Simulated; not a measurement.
# Sn2Ca2O6, PBE: a self-consistent calculation at fixed positions

Program: an electronic-structure code (development build), plane waves with its own PAW datasets. The cell is strained, with displaced atoms. It was generated, and needn't be a real material.

## Input

Lengths are in Å, energies in eV and positions fractional. Keys for the starting density, mixing and convergence are left out.

```yaml
crystal:
  lattice:
    - [2.464258, -1.746484, -4.623308]
    - [0.016717, 3.12619, -4.663326]
    - [3.48188, 1.794321, 4.633725]
  atoms:
    - { symbol: Sn, position: [0.164497, 0.142017, 0.463135] }
    - { symbol: Sn, position: [0.858721, 0.856322, 0.531671] }
    - { symbol: Ca, position: [0.381994, 0.37117, 0.121324] }
    - { symbol: Ca, position: [0.619764, 0.636607, 0.883923] }
    - { symbol: O, position: [0.589487, 0.980635, 0.725106] }
    - { symbol: O, position: [0.220772, 0.529094, 0.73126] }
    - { symbol: O, position: [0.984663, 0.199631, 0.716526] }
    - { symbol: O, position: [0.439306, 0.066827, 0.295052] }
    - { symbol: O, position: [0.797026, 0.439657, 0.318401] }
    - { symbol: O, position: [0.017941, 0.784211, 0.273025] }
kpoints:
  mp_grid: { grid: [4, 4, 4], shift: [0.5, 0.5, 0.0] }
magnetization:
  spin_polarized: false
scf:
  occupations: { method: fermi_dirac }
  lower_state_search: "off"
hamiltonian:
  pseudopotentials: { kind: paw }
  xc: pbe
basis:
  ecutwfc: 420
```

## Result

- Free energy: -19092.8875 eV per cell, -1909.2888 eV per atom (its zero depends on the PAW datasets)
- Energy extrapolated to zero smearing: -19092.8875 eV per cell
- Valence electrons: 84
- k-points at the start of the run: 32
- Spin: not polarised

Electrons near each atom are the smooth valence density's integral over a sphere (radii in Å: Sn 1.40, Ca 1.40, O 0.95). The spheres may overlap, only waves up to 11 Å⁻¹ are summed, and the values aren't ionic charges.

| Atom | Electrons |
|---|---|
| Sn 1 | 12.91 |
| Sn 2 | 12.90 |
| Ca 3 | 8.68 |
| Ca 4 | 8.52 |
| O 5 | 5.74 |
| O 6 | 5.71 |
| O 7 | 5.76 |
| O 8 | 5.77 |
| O 9 | 5.76 |
| O 10 | 5.77 |

Long-wave Fourier components of the smooth valence density, as its integral over the cell times exp(-iG·r), in electrons:

| h k l | d, Å | Re | Im |
|---|---|---|---|
| 0 0 1 | 5.100 | -17.5 | 0.06 |
| 1 1 -1 | 4.640 | 3.90 | 0.48 |
| 0 1 0 | 4.583 | 5.95 | -2.19 |
| 1 0 0 | 4.484 | 4.89 | -0.17 |
| 1 1 0 | 4.080 | -11.6 | 3.09 |
| 0 1 -1 | 4.049 | -13.1 | 1.23 |
| 1 0 -1 | 4.044 | -13.2 | -0.60 |
| 1 1 -2 | 3.019 | -19.5 | -1.58 |
| 0 1 1 | 3.000 | -19.9 | 1.79 |
| 1 0 1 | 2.946 | -19.8 | -0.47 |
| 1 2 -1 | 2.807 | 16.1 | -4.35 |
| 2 1 -1 | 2.759 | 9.77 | -0.87 |
| 1 -1 0 | 2.726 | 16.1 | -0.80 |
| 1 0 -2 | 2.587 | 8.18 | 1.26 |

This state isn't known to be the ground state.
